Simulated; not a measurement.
# LaBr2, PBEsol: a self-consistent calculation at fixed positions

Program: an electronic-structure code (development build), plane waves with its own PAW datasets. The cell is a known structure type with other elements put in, at an estimated volume. It was generated, and needn't be a real material.

## Input

Lengths are in Å, energies in eV and positions fractional. Keys for the starting density, mixing and convergence are left out.

```yaml
crystal:
  lattice:
    - [2.510728, 4.348709, 0.0]
    - [-2.510728, 4.348709, 0.0]
    - [0.0, 0.0, 4.413566]
  atoms:
    - { symbol: La, position: [0.0, 0.0, 0.0] }
    - { symbol: Br, position: [0.3333, 0.3334, 0.5] }
    - { symbol: Br, position: [0.6666, 0.6667, 0.5] }
kpoints:
  mp_grid: { grid: [4, 4, 4], shift: [0.0, 0.0, 0.5] }
magnetization:
  spin_polarized: false
scf:
  occupations: { method: cold, width: 0.0327 }
  lower_state_search: "off"
hamiltonian:
  pseudopotentials: { kind: paw }
  xc: pbesol
basis:
  ecutwfc: 420
```

## Result

- Free energy: -11636.6933 eV per cell, -3878.8978 eV per atom (its zero depends on the PAW datasets)
- Energy extrapolated to zero smearing: -11636.6937 eV per cell
- Valence electrons: 25
- k-points at the start of the run: 14
- Spin: not polarised

Electrons near each atom are the smooth valence density's integral over a sphere (radii in Å: La 1.40, Br 1.40). The spheres may overlap, only waves up to 11 Å⁻¹ are summed, and the values aren't ionic charges.

| Atom | Electrons |
|---|---|
| La 1 | 8.05 |
| Br 2 | 6.08 |
| Br 3 | 6.08 |

Long-wave Fourier components of the smooth valence density, as its integral over the cell times exp(-iG·r), in electrons:

| h k l | d, Å | Re | Im |
|---|---|---|---|
| 0 0 1 | 4.414 | -3.09 | 0.00 |
| 1 1 0 | 4.349 | 1.72 | 0.00 |
| 0 1 0 | 4.349 | 1.72 | 0.00 |
| 1 0 0 | 4.349 | 1.72 | 0.00 |
| 1 1 1 | 3.098 | 7.16 | 0.00 |
| 1 1 -1 | 3.098 | 7.16 | 0.00 |
| 0 1 1 | 3.098 | 7.16 | 0.00 |
| 0 1 -1 | 3.098 | 7.16 | 0.00 |
| 1 0 1 | 3.098 | 7.16 | 0.00 |
| 1 0 -1 | 3.098 | 7.16 | 0.00 |
| 1 2 0 | 2.511 | 6.73 | 0.00 |
| 2 1 0 | 2.511 | 6.73 | 0.00 |
| 1 -1 0 | 2.511 | 6.72 | 0.00 |
| 0 0 2 | 2.207 | 4.51 | 0.00 |

This state isn't known to be the ground state.
